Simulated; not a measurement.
# Li2TeAg2Zn2As2, a composed functional: a self-consistent calculation at fixed positions

Program: an electronic-structure code (development build), plane waves with its own PAW datasets. The cell is a stack of two films. It was generated, and needn't be a real material.

## Input

Lengths are in Å, energies in eV and positions fractional. Keys for the starting density, mixing and convergence are left out.

```yaml
crystal:
  lattice:
    - [4.454998, 0.053671, 0.005179]
    - [2.181019, -3.774568, 0.03891]
    - [0.013156, -0.106539, 11.305849]
  atoms:
    - { symbol: Li, position: [0.316411, 0.900855, 0.247826] }
    - { symbol: Li, position: [0.649859, 0.228799, 0.084542] }
    - { symbol: Te, position: [0.973524, 0.561949, 0.161889] }
    - { symbol: Ag, position: [0.003981, 0.605236, 0.524613] }
    - { symbol: Ag, position: [0.357687, 0.925269, 0.836472] }
    - { symbol: Zn, position: [0.668765, 0.274632, 0.445197] }
    - { symbol: Zn, position: [0.010955, 0.598814, 0.754721] }
    - { symbol: As, position: [0.346291, 0.949281, 0.605313] }
    - { symbol: As, position: [0.669965, 0.296301, 0.913596] }
kpoints:
  mp_grid: { grid: [5, 5, 2], shift: [0.5, 0.5, 0.5] }
magnetization:
  spin_polarized: false
scf:
  occupations: { method: fermi_dirac, width: 0.0387 }
  lower_state_search: "off"
hamiltonian:
  pseudopotentials: { kind: paw }
  xc: { exchange: { rpbe: 0.66, slater: 0.34 }, correlation: pbesol }
basis:
  ecutwfc: 420
```

## Result

- Free energy: -38649.4360 eV per cell, -4294.3818 eV per atom (its zero depends on the PAW datasets)
- Energy extrapolated to zero smearing: -38649.4277 eV per cell
- Valence electrons: 114
- k-points at the start of the run: 25
- Spin: not polarised

Electrons near each atom are the smooth valence density's integral over a sphere (radii in Å: Li 1.40, Te 1.40, Ag 1.40, Zn 1.40, As 1.40). The spheres may overlap, only waves up to 11 Å⁻¹ are summed, and the values aren't ionic charges.

| Atom | Electrons |
|---|---|
| Li 1 | 2.62 |
| Li 2 | 3.46 |
| Te 3 | 14.17 |
| Ag 4 | 18.13 |
| Ag 5 | 18.15 |
| Zn 6 | 11.00 |
| Zn 7 | 11.08 |
| As 8 | 13.93 |
| As 9 | 14.01 |

Long-wave Fourier components of the smooth valence density, as its integral over the cell times exp(-iG·r), in electrons:

| h k l | d, Å | Re | Im |
|---|---|---|---|
| 0 0 1 | 11.304 | -7.68 | 25.3 |
| 0 0 2 | 5.652 | 7.85 | 1.61 |
| 1 0 0 | 3.884 | 7.34 | -1.79 |
| 1 1 0 | 3.803 | -13.7 | -2.38 |
| 0 1 0 | 3.800 | -8.52 | 7.63 |
| 0 0 3 | 3.768 | -40.4 | 10.8 |
| 1 0 -1 | 3.682 | -23.3 | 14.4 |
| 1 0 1 | 3.665 | 4.90 | -4.14 |
| 0 1 1 | 3.623 | -5.65 | 5.69 |
| 1 1 1 | 3.617 | 20.5 | -8.48 |
| 1 1 -1 | 3.591 | -3.25 | -3.36 |
| 0 1 -1 | 3.582 | 10.7 | -21.7 |
| 1 0 -2 | 3.212 | 5.92 | 34.8 |
| 1 0 2 | 3.190 | -13.0 | -5.07 |

This state isn't known to be the ground state.
